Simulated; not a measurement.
# Mn2C2O6, PBE +U: a self-consistent calculation at fixed positions

Program: an electronic-structure code (development build), plane waves with its own PAW datasets. The cell matches entry 2101387 of the Crystallography Open Database, at 0.975 times its volume per atom.

## Input

Lengths are in Å, energies in eV and positions fractional. Keys for the starting density, mixing and convergence are left out.

```yaml
crystal:
  lattice:
    - [2.36666163, 1.36639628, 5.17065733]
    - [-2.36666163, 1.36639628, 5.17065733]
    - [0.0, -2.73278264, 5.17065733]
  atoms:
    - { symbol: Mn, position: [0.0, 0.0, 0.0] }
    - { symbol: Mn, position: [0.5, 0.5, 0.5] }
    - { symbol: C, position: [0.25, 0.25, 0.25] }
    - { symbol: C, position: [0.75, 0.75, 0.75] }
    - { symbol: O, position: [0.5195, 0.9805, 0.25] }
    - { symbol: O, position: [0.25, 0.5195, 0.9805] }
    - { symbol: O, position: [0.9805, 0.25, 0.5195] }
    - { symbol: O, position: [0.4805, 0.0195, 0.75] }
    - { symbol: O, position: [0.75, 0.4805, 0.0195] }
    - { symbol: O, position: [0.0195, 0.75, 0.4805] }
  symmetry: { detect: false, time_reversal: true }
kpoints:
  mp_grid: { grid: [5, 5, 5], shift: [0.0, 0.0, 0.0] }
magnetization:
  spin_polarized: true
scf:
  occupations: { method: gaussian, width: 0.023 }
  lower_state_search: "off"
hamiltonian:
  pseudopotentials: { kind: paw }
  xc: pbe
  hubbard:
    projectors: all-electron-ortho-atomic
    sites: [{ species: Mn, l: d, u_eff: 1.58 }]
basis:
  ecutwfc: 420
```

## Result

- Free energy: -11702.9438 eV per cell, -1170.2944 eV per atom (its zero depends on the PAW datasets)
- Energy extrapolated to zero smearing: -11702.9438 eV per cell
- Valence electrons: 74
- k-points at the start of the run: 63
- Spin: collinear
- Total spin moment of the cell: about 0.0 μB

Electrons near each atom are the smooth valence density's integral over a sphere (radii in Å: Mn 1.40, C 1.06, O 0.95). The spheres may overlap, only waves up to 11 Å⁻¹ are summed, and the values aren't ionic charges. The spin moments are the program's own, from other spheres that don't overlap.

| Atom | Electrons | Spin moment, μB |
|---|---|---|
| Mn 1 | 14.10 | -4.20 |
| Mn 2 | 14.10 | 4.20 |
| C 3 | 6.10 | 0.00 |
| C 4 | 6.10 | 0.00 |
| O 5 | 6.01 | 0.00 |
| O 6 | 6.01 | 0.00 |
| O 7 | 6.01 | 0.00 |
| O 8 | 6.01 | 0.00 |
| O 9 | 6.01 | 0.00 |
| O 10 | 6.01 | 0.00 |

Long-wave Fourier components of the smooth valence density, as its integral over the cell times exp(-iG·r), in electrons:

| h k l | d, Å | Re | Im |
|---|---|---|---|
| 1 1 0 | 3.624 | 10.4 | 0.00 |
| 0 1 1 | 3.624 | 10.4 | 0.00 |
| 1 0 1 | 3.624 | 10.4 | 0.00 |
| 1 2 1 | 2.817 | 30.1 | 0.00 |
| 2 1 1 | 2.817 | 30.1 | 0.00 |
| 1 1 2 | 2.817 | 30.1 | 0.00 |
| 2 2 2 | 2.585 | -8.75 | 0.00 |
| 0 1 -1 | 2.367 | 11.5 | 0.00 |
| 1 0 -1 | 2.367 | 11.5 | 0.00 |
| 1 -1 0 | 2.367 | 11.5 | 0.00 |
| 1 2 0 | 2.152 | -14.9 | 0.00 |
| 2 1 0 | 2.152 | 14.9 | 0.00 |
| 0 2 1 | 2.152 | 14.9 | 0.00 |
| 2 0 1 | 2.152 | -14.9 | 0.00 |

This state isn't known to be the ground state.
